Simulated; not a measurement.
# Ti2Cd, HSE06: a self-consistent calculation at fixed positions

Program: an electronic-structure code (development build), plane waves with its own PAW datasets. The cell is strained, with displaced atoms. It was generated, and needn't be a real material.

## Input

Lengths are in Å, energies in eV and positions fractional. Keys for the starting density, mixing and convergence are left out.

```yaml
crystal:
  lattice:
    - [0.004019, 2.930612, 0.013766]
    - [2.946783, 0.004019, -0.000869]
    - [1.477437, 1.435075, -6.904713]
  atoms:
    - { symbol: Ti, position: [0.342606, 0.28436, 0.366682], spin: 1.0 }
    - { symbol: Ti, position: [0.71293, 0.694392, 0.624109], spin: 1.0 }
    - { symbol: Cd, position: [0.031642, 0.992248, 0.003462] }
kpoints:
  mp_grid: { grid: [4, 4, 2], shift: [0, 0, 0] }
magnetization:
  spin_polarized: true
scf:
  occupations: { method: fermi_dirac, width: 0.0616 }
hamiltonian:
  pseudopotentials: { kind: paw }
  xc: hse06
basis:
  ecutwfc: 420
```

## Result

The hybrid ran on the mesh above. Its free energy and density were then corrected to a 6×6×3 mesh, by adding the change that a PBE run showed between the two meshes.

- Free energy: -13256.1696 eV per cell, -4418.7232 eV per atom (its zero depends on the PAW datasets)
- Valence electrons: 44
- k-points at the start of the run: 20
- Spin: collinear, with every site's spin moment under 0.01 μB

Electrons near each atom are the smooth valence density's integral over a sphere (radii in Å: Ti 1.40, Cd 1.40). The spheres may overlap, only waves up to 11 Å⁻¹ are summed, and the values aren't ionic charges.

| Atom | Electrons |
|---|---|
| Ti 1 | 10.83 |
| Ti 2 | 10.81 |
| Cd 3 | 18.77 |

Long-wave Fourier components of the smooth valence density, as its integral over the cell times exp(-iG·r), in electrons:

| h k l | d, Å | Re | Im |
|---|---|---|---|
| 0 0 1 | 6.911 | 3.50 | -0.83 |
| 0 0 2 | 3.455 | 14.2 | -0.67 |
| 0 1 1 | 2.882 | 6.18 | -0.31 |
| 0 1 0 | 2.882 | 9.28 | 0.38 |
| 1 0 0 | 2.872 | 7.45 | -1.64 |
| 1 0 1 | 2.861 | 7.43 | -2.07 |
| 1 0 -1 | 2.483 | 22.5 | -4.32 |
| 0 1 2 | 2.483 | 23.2 | 1.52 |
| 0 1 -1 | 2.482 | 22.2 | 1.22 |
| 1 0 2 | 2.462 | 22.2 | -4.06 |
| 0 0 3 | 2.304 | 19.0 | 0.02 |
| 1 1 1 | 2.081 | 19.5 | -2.44 |
| 1 -1 0 | 2.075 | 19.0 | -4.74 |
| 1 0 -2 | 2.020 | 0.77 | 0.56 |

This state isn't known to be the ground state.
